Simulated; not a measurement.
# Ba16O15N, PBE: a self-consistent calculation at fixed positions

Program: an electronic-structure code (development build), plane waves with its own PAW datasets. The cell is a crystal's, with a point defect. It was generated, and needn't be a real material.

## Input

Lengths are in Å, energies in eV and positions fractional. Keys for the starting density, mixing and convergence are left out.

```yaml
crystal:
  lattice:
    - [-5.5407304, 5.5407304, 5.5407304]
    - [5.5407304, -5.5407304, 5.5407304]
    - [5.5407304, 5.5407304, -5.5407304]
  atoms:
    - { symbol: Ba, position: [0.001859512, 0.001859512, 0.0] }
    - { symbol: Ba, position: [0.001859512, 0.25, 0.751859512] }
    - { symbol: Ba, position: [0.0, 0.5, 0.5] }
    - { symbol: Ba, position: [0.0, 0.75, 0.25] }
    - { symbol: Ba, position: [0.25, 0.001859512, 0.751859512] }
    - { symbol: Ba, position: [0.25, 0.25, 0.5] }
    - { symbol: Ba, position: [0.25, 0.498140488, 0.248140488] }
    - { symbol: Ba, position: [0.25, 0.75, 0.0] }
    - { symbol: Ba, position: [0.5, 0.0, 0.5] }
    - { symbol: Ba, position: [0.498140488, 0.25, 0.248140488] }
    - { symbol: Ba, position: [0.498140488, 0.498140488, 0.0] }
    - { symbol: Ba, position: [0.5, 0.75, 0.75] }
    - { symbol: Ba, position: [0.75, 0.0, 0.25] }
    - { symbol: Ba, position: [0.75, 0.25, 0.0] }
    - { symbol: Ba, position: [0.75, 0.5, 0.75] }
    - { symbol: Ba, position: [0.75, 0.75, 0.5] }
    - { symbol: O, position: [0.5, 0.5, 0.5] }
    - { symbol: O, position: [0.5, 0.75, 0.25] }
    - { symbol: O, position: [0.5, 0.0, 0.0] }
    - { symbol: O, position: [0.5, 0.25, 0.75] }
    - { symbol: O, position: [0.75, 0.5, 0.25] }
    - { symbol: O, position: [0.75, 0.75, 0.0] }
    - { symbol: O, position: [0.75, 0.0, 0.75] }
    - { symbol: O, position: [0.75, 0.25, 0.5] }
    - { symbol: O, position: [0.0, 0.5, 0.0] }
    - { symbol: O, position: [0.0, 0.75, 0.75] }
    - { symbol: O, position: [0.0, 0.0, 0.5] }
    - { symbol: O, position: [0.0, 0.25, 0.25] }
    - { symbol: O, position: [0.25, 0.5, 0.75] }
    - { symbol: O, position: [0.25, 0.75, 0.5] }
    - { symbol: O, position: [0.25, 0.0, 0.25] }
    - { symbol: "N", position: [0.25, 0.25, 0.0], spin: 1.0 }
kpoints:
  mp_grid: { grid: [3, 3, 3], shift: [0.5, 0.5, 0.5] }
magnetization:
  spin_polarized: true
scf:
  occupations: { method: fermi_dirac, width: 0.0417 }
hamiltonian:
  pseudopotentials: { kind: paw }
  xc: pbe
basis:
  ecutwfc: 420
```

## Result

- Free energy: -104126.2761 eV per cell, -3253.9461 eV per atom (its zero depends on the PAW datasets)
- Energy extrapolated to zero smearing: -104126.2657 eV per cell
- Valence electrons: 255
- k-points at the start of the run: 4
- Spin: collinear

Electrons near each atom are the smooth valence density's integral over a sphere (radii in Å: Ba 1.40, O 0.95, N 1.02). The spheres may overlap, only waves up to 11 Å⁻¹ are summed, and the values aren't ionic charges. The spin moments are the program's own, from other spheres that don't overlap.

| Atom | Electrons | Spin moment, μB |
|---|---|---|
| Ba 1 | 7.43 | 0.01 |
| Ba 2 | 7.43 | 0.01 |
| Ba 3 | 7.42 | 0.00 |
| Ba 4 | 7.42 | 0.00 |
| Ba 5 | 7.43 | 0.01 |
| Ba 6 | 7.43 | 0.00 |
| Ba 7 | 7.43 | 0.01 |
| Ba 8 | 7.43 | 0.00 |
| Ba 9 | 7.42 | 0.00 |
| Ba 10 | 7.43 | 0.01 |
| Ba 11 | 7.43 | 0.01 |
| Ba 12 | 7.42 | 0.00 |
| Ba 13 | 7.42 | 0.00 |
| Ba 14 | 7.43 | 0.00 |
| Ba 15 | 7.42 | 0.00 |
| Ba 16 | 7.43 | 0.00 |
| O 17 | 5.58 | 0.00 |
| O 18 | 5.58 | 0.00 |
| O 19 | 5.58 | 0.00 |
| O 20 | 5.58 | 0.00 |
| O 21 | 5.58 | 0.00 |
| O 22 | 5.57 | 0.06 |
| O 23 | 5.58 | 0.00 |
| O 24 | 5.57 | 0.06 |
| O 25 | 5.58 | 0.00 |
| O 26 | 5.58 | 0.00 |
| O 27 | 5.58 | 0.00 |
| O 28 | 5.58 | 0.00 |
| O 29 | 5.58 | 0.00 |
| O 30 | 5.57 | 0.06 |
| O 31 | 5.58 | 0.00 |
| N 32 | 4.61 | 0.68 |

Long-wave Fourier components of the smooth valence density, as its integral over the cell times exp(-iG·r), in electrons:

| h k l | d, Å | Re | Im |
|---|---|---|---|
| 0 0 1 | 7.836 | -0.62 | 0.00 |
| 0 1 0 | 7.836 | 0.00 | 0.62 |
| 0 1 -1 | 7.836 | 0.00 | 0.62 |
| 1 0 0 | 7.836 | 0.00 | 0.62 |
| 1 0 -1 | 7.836 | 0.00 | 0.62 |
| 1 -1 0 | 7.836 | -0.62 | 0.00 |
| 1 1 -1 | 5.541 | 1.08 | 0.00 |
| 1 -1 1 | 5.541 | -1.08 | 0.00 |
| 1 -1 -1 | 5.541 | -1.08 | 0.00 |
| 0 1 1 | 4.524 | 0.00 | 0.79 |
| 0 1 -2 | 4.524 | 0.00 | 0.79 |
| 0 2 -1 | 4.524 | 0.79 | 0.00 |
| 1 0 1 | 4.524 | 0.00 | 0.79 |
| 1 0 -2 | 4.524 | 0.00 | 0.79 |

This state isn't known to be the ground state.
